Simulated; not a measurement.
# I2C6N2H4, a composed functional: a self-consistent calculation at fixed positions

Program: an electronic-structure code (development build), plane waves with its own PAW datasets. The cell is a known structure type with other elements put in, at an estimated volume, with no exact symmetry. It was generated, and needn't be a real material.

## Input

Lengths are in Å, energies in eV and positions fractional. Keys for the starting density, mixing and convergence are left out.

```yaml
crystal:
  lattice:
    - [4.11728797, 0.03252168, -0.04641873]
    - [-0.36356611, 7.09968872, -0.04347327]
    - [-1.3749613, -3.1042026, 6.76644112]
  atoms:
    - { symbol: I, position: [0.844492, 0.291865, 0.68423] }
    - { symbol: I, position: [0.18982, 0.705215, 0.336995] }
    - { symbol: C, position: [0.951623, 0.436582, 0.533244] }
    - { symbol: C, position: [0.023638, 0.556524, 0.446058] }
    - { symbol: "N", position: [0.627768, 0.092437, 0.897671] }
    - { symbol: "N", position: [0.40099, 0.922862, 0.123956] }
    - { symbol: C, position: [0.611767, 0.892204, 0.848698] }
    - { symbol: C, position: [0.397594, 0.112219, 0.165487] }
    - { symbol: H, position: [0.687806, 0.768356, 0.727999] }
    - { symbol: H, position: [0.320439, 0.216747, 0.26975] }
    - { symbol: C, position: [0.510035, 0.809044, 0.964511] }
    - { symbol: C, position: [0.509828, 0.189605, 0.027947] }
    - { symbol: H, position: [0.503069, 0.658213, 0.910278] }
    - { symbol: H, position: [0.528163, 0.345861, 0.072982] }
kpoints:
  mp_grid: { grid: [5, 3, 3], shift: [0.0, 0.5, 0.0] }
magnetization:
  spin_polarized: false
scf:
  occupations: { method: fermi_dirac }
  lower_state_search: "off"
hamiltonian:
  pseudopotentials: { kind: paw }
  xc: { exchange: rpbe, correlation: lda }
basis:
  ecutwfc: 420
```

## Result

- Free energy: -17552.7527 eV per cell, -1253.7680 eV per atom (its zero depends on the PAW datasets)
- Energy extrapolated to zero smearing: -17552.7527 eV per cell
- Valence electrons: 72
- k-points at the start of the run: 23
- Spin: not polarised

Electrons near each atom are the smooth valence density's integral over a sphere (radii in Å: I 1.40, C 1.06, N 1.02, H 0.66). The spheres may overlap, only waves up to 11 Å⁻¹ are summed, and the values aren't ionic charges.

| Atom | Electrons |
|---|---|
| I 1 | 15.30 |
| I 2 | 15.53 |
| C 3 | 4.25 |
| C 4 | 4.45 |
| N 5 | 5.92 |
| N 6 | 5.68 |
| C 7 | 5.03 |
| C 8 | 5.10 |
| H 9 | 0.89 |
| H 10 | 1.08 |
| C 11 | 5.12 |
| C 12 | 5.39 |
| H 13 | 1.06 |
| H 14 | 1.01 |

Long-wave Fourier components of the smooth valence density, as the integral over the cell of the density times exp(-iG·r), in electrons:

| h k l | d, Å | Re | Im |
|---|---|---|---|
| 0 0 1 | 6.730 | -1.71 | 0.08 |
| 0 1 0 | 6.437 | 0.51 | -0.60 |
| 0 1 -1 | 6.120 | -1.03 | -1.57 |
| 1 0 0 | 4.001 | -1.31 | 0.40 |
| 0 1 1 | 3.901 | 34.7 | -1.81 |
| 1 0 -1 | 3.856 | 2.66 | 0.07 |
| 0 1 -2 | 3.690 | 21.0 | 3.13 |
| 1 -1 0 | 3.627 | -36.7 | 2.65 |
| 0 2 -1 | 3.545 | 16.3 | 2.12 |
| 1 1 -1 | 3.482 | -20.9 | 0.82 |
| 0 0 2 | 3.365 | -5.10 | 2.62 |
| 1 -1 1 | 3.230 | -4.31 | 0.64 |
| 0 2 0 | 3.219 | -15.9 | -0.65 |
| 1 1 0 | 3.208 | 1.80 | -1.35 |

This state isn't known to be the ground state.
